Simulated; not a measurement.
# Ba2Au4S4, RPBE: a self-consistent calculation at fixed positions

Program: an electronic-structure code (development build), plane waves with its own PAW datasets. The cell matches entry 4345844 of the Crystallography Open Database, at 1.027 times its volume per atom.

## Input

Lengths are in Å, energies in eV and positions fractional. Keys for the starting density, mixing and convergence are left out.

```yaml
crystal:
  lattice:
    - [0.0, 6.446775, 0.0]
    - [6.446775, 0.0, 0.0]
    - [3.223388, 3.223388, -6.45069]
  atoms:
    - { symbol: Ba, position: [0.375, 0.625, 0.75] }
    - { symbol: Ba, position: [0.625, 0.375, 0.25] }
    - { symbol: Au, position: [0.0, 0.5, 0.5] }
    - { symbol: Au, position: [0.5, 0.0, 0.0] }
    - { symbol: Au, position: [0.0, 0.0, 0.5] }
    - { symbol: Au, position: [0.0, 0.0, 0.0] }
    - { symbol: S, position: [0.1303, 0.3803, 0.2394] }
    - { symbol: S, position: [0.3803, 0.1303, 0.7394] }
    - { symbol: S, position: [0.8697, 0.6197, 0.7606] }
    - { symbol: S, position: [0.6197, 0.8697, 0.2606] }
kpoints:
  mp_grid: { grid: [3, 3, 3], shift: [0.0, 0.0, 0.5] }
magnetization:
  spin_polarized: false
scf:
  occupations: { method: gaussian, width: 0.1215 }
  lower_state_search: "off"
hamiltonian:
  pseudopotentials: { kind: paw }
  xc: rpbe
basis:
  ecutwfc: 420
```

## Result

- Free energy: -68204.2823 eV per cell, -6820.4282 eV per atom (its zero depends on the PAW datasets)
- Energy extrapolated to zero smearing: -68204.2823 eV per cell
- Valence electrons: 120
- k-points at the start of the run: 6
- Spin: not polarised

Electrons near each atom are the smooth valence density's integral over a sphere (radii in Å: Ba 1.40, Au 1.40, S 1.32). The spheres may overlap, only waves up to 11 Å⁻¹ are summed, and the values aren't ionic charges.

| Atom | Electrons |
|---|---|
| Ba 1 | 7.35 |
| Ba 2 | 7.35 |
| Au 3 | 17.91 |
| Au 4 | 17.91 |
| Au 5 | 17.91 |
| Au 6 | 17.91 |
| S 7 | 5.51 |
| S 8 | 5.51 |
| S 9 | 5.51 |
| S 10 | 5.51 |

Long-wave Fourier components of the smooth valence density, as its integral over the cell times exp(-iG·r), in electrons:

| h k l | d, Å | Re | Im |
|---|---|---|---|
| 0 1 0 | 5.767 | 22.6 | 0.00 |
| 0 1 1 | 5.767 | 22.6 | 0.00 |
| 1 0 0 | 5.767 | 22.6 | 0.00 |
| 1 0 1 | 5.767 | -22.6 | 0.00 |
| 1 1 2 | 3.723 | 4.62 | 0.00 |
| 1 -1 1 | 3.723 | 4.62 | 0.00 |
| 1 1 0 | 3.723 | -4.62 | 0.00 |
| 1 -1 -1 | 3.723 | -4.62 | 0.00 |
| 0 1 2 | 3.578 | 32.1 | 0.00 |
| 1 0 2 | 3.578 | 32.1 | 0.00 |
| 0 1 -1 | 3.578 | 32.1 | 0.00 |
| 1 0 -1 | 3.578 | -32.1 | 0.00 |
| 0 0 2 | 3.225 | 30.0 | 0.00 |
| 0 2 1 | 3.223 | 19.5 | 0.00 |

This state isn't known to be the ground state.
